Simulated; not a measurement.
# N4La4, PBE: a self-consistent calculation at fixed positions

Program: an electronic-structure code (development build), plane waves with its own PAW datasets. The cell is strained, with displaced atoms. It was generated, and needn't be a real material.

## Input

Lengths are in Å, energies in eV and positions fractional. Keys for the starting density, mixing and convergence are left out.

```yaml
crystal:
  lattice:
    - [-2.726645, 5.404893, 2.709549]
    - [2.690027, -2.707273, 5.392132]
    - [2.677168, 2.68105, -0.006682]
  atoms:
    - { symbol: "N", position: [0.284556, 0.389883, 0.847331] }
    - { symbol: "N", position: [0.259918, 0.868543, 0.382116] }
    - { symbol: "N", position: [0.753239, 0.178992, 0.66666] }
    - { symbol: "N", position: [0.748237, 0.658759, 0.156465] }
    - { symbol: La, position: [0.987938, 0.977359, 0.003039] }
    - { symbol: La, position: [0.036374, 0.541416, 0.495443] }
    - { symbol: La, position: [0.530166, 0.738856, 0.753076] }
    - { symbol: La, position: [0.496356, 0.278542, 0.281471] }
kpoints:
  mp_grid: { grid: [3, 3, 5], shift: [0.5, 0.5, 0.5] }
magnetization:
  spin_polarized: false
scf:
  occupations: { method: fermi_dirac }
  lower_state_search: "off"
hamiltonian:
  pseudopotentials: { kind: paw }
  xc: pbe
basis:
  ecutwfc: 420
```

## Result

- Free energy: -26545.3452 eV per cell, -3318.1681 eV per atom (its zero depends on the PAW datasets)
- Energy extrapolated to zero smearing: -26545.3333 eV per cell
- Valence electrons: 64
- k-points at the start of the run: 23
- Spin: not polarised

Electrons near each atom are the smooth valence density's integral over a sphere (radii in Å: N 1.02, La 1.40). The spheres may overlap, only waves up to 11 Å⁻¹ are summed, and the values aren't ionic charges.

| Atom | Electrons |
|---|---|
| N 1 | 4.73 |
| N 2 | 4.69 |
| N 3 | 4.59 |
| N 4 | 4.81 |
| La 5 | 8.25 |
| La 6 | 8.28 |
| La 7 | 8.31 |
| La 8 | 8.27 |

Long-wave Fourier components of the smooth valence density, as its integral over the cell times exp(-iG·r), in electrons:

| h k l | d, Å | Re | Im |
|---|---|---|---|
| 0 1 0 | 6.505 | -2.89 | 3.65 |
| 1 0 0 | 6.259 | -1.42 | 0.24 |
| 1 -1 0 | 4.963 | 3.11 | -1.24 |
| 1 1 0 | 4.163 | 2.22 | 4.41 |
| 0 0 1 | 3.627 | -1.42 | 0.58 |
| 1 0 1 | 3.626 | -0.09 | 1.92 |
| 0 2 0 | 3.253 | -4.10 | 1.09 |
| 1 -1 1 | 3.242 | 0.81 | 1.12 |
| 0 1 1 | 3.233 | 4.13 | -0.02 |
| 2 0 0 | 3.130 | 2.31 | -0.60 |
| 1 -2 0 | 3.117 | 2.98 | -2.63 |
| 0 1 -1 | 3.107 | 2.56 | 0.92 |
| 1 1 1 | 3.096 | 2.77 | 1.13 |
| 2 -1 0 | 3.034 | -2.99 | 0.77 |

This state isn't known to be the ground state.
